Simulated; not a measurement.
# K2PtS2, Hartree-Fock: a self-consistent calculation at fixed positions

Program: an electronic-structure code (development build), plane waves with its own PAW datasets. The cell is strained, with displaced atoms. It was generated, and needn't be a real material.

## Input

Lengths are in Å, energies in eV and positions fractional. Keys for the starting density, mixing and convergence are left out.

```yaml
crystal:
  lattice:
    - [-0.035631, -0.003166, 3.471337]
    - [4.697309, -3.220644, 1.692292]
    - [4.835609, 3.356521, -1.785289]
  atoms:
    - { symbol: K, position: [0.519956, 0.698386, 0.670784] }
    - { symbol: K, position: [0.548293, 0.32845, 0.275305] }
    - { symbol: Pt, position: [0.064254, 0.974288, 0.039364] }
    - { symbol: S, position: [0.817203, 0.725403, 0.298704] }
    - { symbol: S, position: [0.199438, 0.217722, 0.779653] }
kpoints:
  mp_grid: { grid: [4, 2, 2], shift: [0, 0, 0] }
magnetization:
  spin_polarized: false
scf:
  occupations: { method: fermi_dirac }
hamiltonian:
  pseudopotentials: { kind: paw }
  xc: hf
basis:
  ecutwfc: 420
```

## Result

The hybrid ran on the mesh above. Its free energy and density were then corrected to a 6×4×4 mesh, by adding the change that a PBE run showed between the two meshes.

- Free energy: -17214.3687 eV per cell, -3442.8737 eV per atom (its zero depends on the PAW datasets)
- Valence electrons: 48
- k-points at the start of the run: 12
- Spin: not polarised

Electrons near each atom are the smooth valence density's integral over a sphere (radii in Å: K 1.40, Pt 1.40, S 1.32). The spheres may overlap, only waves up to 11 Å⁻¹ are summed, and the values aren't ionic charges.

| Atom | Electrons |
|---|---|
| K 1 | 7.94 |
| K 2 | 7.91 |
| Pt 3 | 17.21 |
| S 4 | 5.62 |
| S 5 | 5.68 |

Long-wave Fourier components of the smooth valence density, as the integral over the cell of the density times exp(-iG·r), in electrons:

| h k l | d, Å | Re | Im |
|---|---|---|---|
| 0 0 1 | 5.487 | 9.64 | -4.38 |
| 0 1 0 | 5.336 | 9.51 | 2.96 |
| 0 1 1 | 4.764 | 13.4 | -2.73 |
| 0 1 -1 | 3.286 | 15.6 | -0.64 |
| 1 0 -1 | 3.282 | 8.06 | -4.00 |
| 1 1 0 | 3.240 | 10.5 | -5.06 |
| 1 1 -1 | 3.071 | 0.35 | 4.01 |
| 1 0 0 | 3.067 | 2.36 | -2.29 |
| 0 1 2 | 2.894 | 17.4 | -1.07 |
| 0 2 1 | 2.827 | 19.3 | 0.84 |
| 0 0 2 | 2.744 | -2.13 | -5.07 |
| 0 2 0 | 2.668 | -0.87 | 2.64 |
| 1 0 -2 | 2.619 | 15.0 | -3.46 |
| 1 -1 -1 | 2.583 | 16.7 | -4.91 |

This state isn't known to be the ground state.
